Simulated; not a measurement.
# InAuPr, PBE +U: a self-consistent calculation at fixed positions

Program: an electronic-structure code (development build), plane waves with its own PAW datasets. The cell is a crystal's, with a point defect. It was generated, and needn't be a real material.

## Input

Lengths are in Å, energies in eV and positions fractional. Keys for the starting density, mixing and convergence are left out.

```yaml
crystal:
  lattice:
    - [0.012246, 3.455026, 3.467053]
    - [3.4866, -0.008826, 3.488124]
    - [3.47965, 3.469148, -0.001876]
  atoms:
    - { symbol: In, position: [0.950725, 0.897004, 0.061885] }
    - { symbol: Au, position: [0.214709, 0.29545, 0.253242] }
    - { symbol: Pr, position: [0.556224, 0.469026, 0.528016], spin: 2.0 }
kpoints:
  mp_grid: { grid: [5, 5, 5], shift: [0.0, 0.5, 0.0] }
magnetization:
  spin_polarized: true
scf:
  occupations: { method: fermi_dirac }
hamiltonian:
  pseudopotentials: { kind: paw }
  xc: pbe
  hubbard:
    projectors: all-electron-ortho-atomic
    sites: [{ species: Pr, l: f, u_eff: 2.74 }]
basis:
  ecutwfc: 420
```

## Result

- Free energy: -25681.6283 eV per cell, -8560.5428 eV per atom (its zero depends on the PAW datasets)
- Energy extrapolated to zero smearing: -25681.5808 eV per cell
- Valence electrons: 45
- k-points at the start of the run: 63
- Spin: collinear
- Total spin moment of the cell: about 2.3 μB

Electrons near each atom are the smooth valence density's integral over a sphere (radii in Å: In 1.40, Au 1.40, Pr 1.40). The spheres may overlap, only waves up to 11 Å⁻¹ are summed, and the values aren't ionic charges. The spin moments are the program's own, from other spheres that don't overlap.

| Atom | Electrons | Spin moment, μB |
|---|---|---|
| In 1 | 11.65 | 0.01 |
| Au 2 | 18.08 | 0.00 |
| Pr 3 | 10.50 | 2.01 |

Eigenvalues of the Hubbard occupation matrices (spin up; spin down):

- Pr 3 4f: 0.01 0.01 0.02 0.03 0.04 0.99 1.00; 0.00 0.01 0.01 0.01 0.01 0.01 0.02

Long-wave Fourier components of the smooth valence density, as its integral over the cell times exp(-iG·r), in electrons:

| h k l | d, Å | Re | Im |
|---|---|---|---|
| 0 1 0 | 4.026 | -4.26 | -9.66 |
| 0 0 1 | 4.015 | 0.71 | -16.5 |
| 1 1 1 | 4.012 | 1.73 | 21.9 |
| 1 0 0 | 3.993 | 4.84 | -8.42 |
| 1 1 0 | 3.478 | -1.66 | 6.71 |
| 0 1 1 | 3.477 | 2.41 | 6.25 |
| 1 0 1 | 3.466 | 1.38 | -6.67 |
| 1 2 1 | 2.466 | 15.0 | 1.75 |
| 0 1 -1 | 2.463 | 16.0 | 4.22 |
| 1 1 2 | 2.457 | 19.0 | -1.86 |
| 1 -1 0 | 2.453 | 17.4 | 0.54 |
| 1 0 -1 | 2.452 | 17.7 | 5.52 |
| 2 1 1 | 2.447 | 16.3 | 3.51 |
| 1 2 0 | 2.103 | -0.41 | 12.0 |

This state isn't known to be the ground state. An open f shell has many self-consistent states, and a run often ends in a higher one.
